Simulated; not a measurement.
# Cr2F2Cl2, r2SCAN: a self-consistent calculation at fixed positions

Program: an electronic-structure code (development build), plane waves with its own PAW datasets. The cell is a known structure type with other elements put in, then strained and with its atoms displaced. It was generated, and needn't be a real material.

## Input

Lengths are in Å, energies in eV and positions fractional. Keys for the starting density, mixing and convergence are left out.

```yaml
crystal:
  lattice:
    - [3.684679, 0.043324, 0.064849]
    - [0.043204, 3.509984, 0.037068]
    - [0.137401, 0.078757, 7.59461]
  atoms:
    - { symbol: Cr, position: [0.024104, 0.537949, 0.062547] }
    - { symbol: Cr, position: [0.474916, 0.968193, 0.925786] }
    - { symbol: F, position: [0.98619, 0.956939, 0.940716] }
    - { symbol: F, position: [0.493819, 0.507977, 0.067796] }
    - { symbol: Cl, position: [0.992118, 0.008144, 0.312093] }
    - { symbol: Cl, position: [0.493608, 0.492607, 0.705661] }
kpoints:
  mp_grid: { grid: [5, 5, 3], shift: [0.0, 0.5, 0.5] }
magnetization:
  spin_polarized: false
scf:
  occupations: { method: methfessel_paxton, width: 0.1091 }
  lower_state_search: "off"
hamiltonian:
  pseudopotentials: { kind: paw }
  xc: r2scan
basis:
  ecutwfc: 500
```

## Result

- Free energy: -10549.9257 eV per cell, -1758.3209 eV per atom (its zero depends on the PAW datasets)
- Energy extrapolated to zero smearing: -10549.9251 eV per cell
- Valence electrons: 56
- k-points at the start of the run: 38
- Spin: not polarised

Electrons near each atom are the smooth valence density's integral over a sphere (radii in Å: Cr 1.40, F 0.96, Cl 1.28). The spheres may overlap, only waves up to 11 Å⁻¹ are summed, and the values aren't ionic charges.

| Atom | Electrons |
|---|---|
| Cr 1 | 14.76 |
| Cr 2 | 14.31 |
| F 3 | 6.99 |
| F 4 | 6.94 |
| Cl 5 | 6.18 |
| Cl 6 | 6.24 |

Long-wave Fourier components of the smooth valence density, as its integral over the cell times exp(-iG·r), in electrons:

| h k l | d, Å | Re | Im |
|---|---|---|---|
| 0 0 1 | 7.590 | 31.5 | 0.72 |
| 0 0 2 | 3.795 | 14.9 | 1.44 |
| 1 0 0 | 3.682 | -0.06 | -3.00 |
| 0 1 0 | 3.509 | -0.10 | 5.95 |
| 1 0 1 | 3.360 | 0.15 | -14.1 |
| 1 0 -1 | 3.268 | -0.23 | 8.52 |
| 0 1 1 | 3.210 | -1.11 | 10.6 |
| 0 1 -1 | 3.160 | -0.25 | 0.73 |
| 1 0 2 | 2.691 | 1.31 | -3.99 |
| 0 1 2 | 2.603 | -0.88 | 26.6 |
| 1 0 -2 | 2.597 | 2.10 | 0.85 |
| 1 1 0 | 2.571 | -0.77 | 2.18 |
| 0 1 -2 | 2.551 | 0.35 | -18.6 |
| 0 0 3 | 2.530 | 12.4 | -0.48 |

This state isn't known to be the ground state.
